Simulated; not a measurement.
# CH4, PBE: a self-consistent calculation at fixed positions

Program: an electronic-structure code (development build), plane waves with its own PAW datasets. The system is an isolated atom, molecule or cluster in a periodic box.

## Input

Lengths are in Å, energies in eV and positions fractional. Keys for the starting density, mixing and convergence are left out.

```yaml
crystal:
  lattice:
    - [13.708755, 0.0, 0.0]
    - [0.0, 13.554073, 0.0]
    - [0.0, 0.0, 13.729869]
  atoms:
    - { symbol: C, position: [0.493223914, 0.52136038, 0.495511793] }
    - { symbol: H, position: [0.436600098, 0.550449982, 0.435928698] }
    - { symbol: H, position: [0.480713224, 0.441582663, 0.509447679] }
    - { symbol: H, position: [0.477626307, 0.558417337, 0.564071302] }
    - { symbol: H, position: [0.563399902, 0.545559028, 0.472478105] }
kpoints:
  mp_grid: { grid: [1, 1, 1], shift: [0.0, 0.0, 0.0] }
magnetization:
  spin_polarized: false
scf:
  occupations: { method: fixed }
  lower_state_search: "off"
hamiltonian:
  pseudopotentials: { kind: paw }
  xc: pbe
basis:
  ecutwfc: 420
```

## Result

- Free energy: -315.4994 eV per cell, -63.0999 eV per atom (its zero depends on the PAW datasets)
- Valence electrons: 8
- k-points at the start of the run: 1
- Spin: not polarised

Electrons near each atom are the smooth valence density's integral over a sphere (radii in Å: C 1.06, H 0.66). The spheres may overlap, only waves up to 11 Å⁻¹ are summed, and the values aren't ionic charges.

| Atom | Electrons |
|---|---|
| C 1 | 4.50 |
| H 2 | 0.76 |
| H 3 | 0.84 |
| H 4 | 0.88 |
| H 5 | 0.90 |

Long-wave Fourier components of the smooth valence density, as its integral over the cell times exp(-iG·r), in electrons:

| h k l | d, Å | Re | Im |
|---|---|---|---|
| 0 0 1 | 13.730 | -7.64 | -0.23 |
| 1 0 0 | 13.709 | -7.64 | -0.42 |
| 0 1 0 | 13.554 | -7.56 | 1.10 |
| 1 0 1 | 9.701 | 7.28 | 0.57 |
| 1 0 -1 | 9.701 | 7.34 | 0.19 |
| 0 1 1 | 9.646 | 7.29 | -0.80 |
| 0 1 -1 | 9.646 | 7.18 | -1.24 |
| 1 1 0 | 9.638 | 7.27 | -0.64 |
| 1 -1 0 | 9.638 | 7.18 | 1.42 |
| 1 1 1 | 7.889 | -6.97 | 0.41 |
| 1 1 -1 | 7.889 | -6.93 | 0.80 |
| 1 -1 1 | 7.889 | -6.80 | -1.49 |
| 1 -1 -1 | 7.889 | -6.95 | -1.14 |
| 0 0 2 | 6.865 | 6.67 | 0.41 |

This state isn't known to be the ground state.
